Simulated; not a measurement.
# YNb6Sn6, PBE: a self-consistent calculation at fixed positions

Program: an electronic-structure code (development build), plane waves with its own PAW datasets. The cell is disordered. It was generated, and needn't be a real material.

## Input

Lengths are in Å, energies in eV and positions fractional. Keys for the starting density, mixing and convergence are left out.

```yaml
crystal:
  lattice:
    - [6.086476, 0.482303, -0.062961]
    - [1.832273, 7.435041, 0.901091]
    - [-0.513372, 1.02334, 6.298975]
  atoms:
    - { symbol: "Y", position: [0.455514, 0.045255, 0.250411] }
    - { symbol: Nb, position: [0.390026, 0.658576, 0.807154] }
    - { symbol: Nb, position: [0.983274, 0.329898, 0.536413] }
    - { symbol: Nb, position: [0.025896, 0.9675, 0.485201] }
    - { symbol: Nb, position: [0.160504, 0.827458, 0.122148] }
    - { symbol: Nb, position: [0.151679, 0.457535, 0.144931] }
    - { symbol: Nb, position: [0.775377, 0.104273, 0.81118] }
    - { symbol: Sn, position: [0.336661, 0.321948, 0.823579] }
    - { symbol: Sn, position: [0.856202, 0.70666, 0.400692] }
    - { symbol: Sn, position: [0.738537, 0.755433, 0.987338] }
    - { symbol: Sn, position: [0.478225, 0.531124, 0.446905] }
    - { symbol: Sn, position: [0.802377, 0.284427, 0.128022] }
    - { symbol: Sn, position: [0.390639, 0.021833, 0.698189] }
kpoints:
  mp_grid: { grid: [3, 3, 3], shift: [0.0, 0.0, 0.5] }
magnetization:
  spin_polarized: false
scf:
  occupations: { method: fermi_dirac }
  lower_state_search: "off"
hamiltonian:
  pseudopotentials: { kind: paw }
  xc: pbe
basis:
  ecutwfc: 420
```

## Result

- Free energy: -67299.3591 eV per cell, -5176.8738 eV per atom (its zero depends on the PAW datasets)
- Energy extrapolated to zero smearing: -67299.1762 eV per cell
- Valence electrons: 173
- k-points at the start of the run: 14
- Spin: not polarised

Electrons near each atom are the smooth valence density's integral over a sphere (radii in Å: Y 1.40, Nb 1.40, Sn 1.40). The spheres may overlap, only waves up to 11 Å⁻¹ are summed, and the values aren't ionic charges.

| Atom | Electrons |
|---|---|
| Y 1 | 9.12 |
| Nb 2 | 11.48 |
| Nb 3 | 11.59 |
| Nb 4 | 11.49 |
| Nb 5 | 11.46 |
| Nb 6 | 11.48 |
| Nb 7 | 11.56 |
| Sn 8 | 12.83 |
| Sn 9 | 12.68 |
| Sn 10 | 12.69 |
| Sn 11 | 12.43 |
| Sn 12 | 12.42 |
| Sn 13 | 12.80 |

Long-wave Fourier components of the smooth valence density, as its integral over the cell times exp(-iG·r), in electrons:

| h k l | d, Å | Re | Im |
|---|---|---|---|
| 0 1 0 | 7.012 | 0.93 | 1.17 |
| 0 0 1 | 6.110 | 1.65 | 0.18 |
| 1 0 0 | 5.718 | 1.66 | -4.05 |
| 0 1 1 | 5.454 | 9.93 | 11.4 |
| 1 1 0 | 5.439 | 0.96 | 3.37 |
| 1 0 -1 | 4.579 | -15.5 | 22.4 |
| 1 1 1 | 4.197 | -4.29 | 13.0 |
| 0 1 -1 | 4.061 | -10.2 | -8.93 |
| 1 1 -1 | 3.939 | -2.93 | 11.1 |
| 1 0 1 | 3.862 | 1.51 | -17.2 |
| 1 -1 0 | 3.834 | 3.24 | 6.43 |
| 1 -1 -1 | 3.736 | 0.52 | 0.54 |
| 1 2 0 | 3.587 | -2.62 | -2.78 |
| 0 2 1 | 3.511 | -12.8 | 6.63 |

This state isn't known to be the ground state.
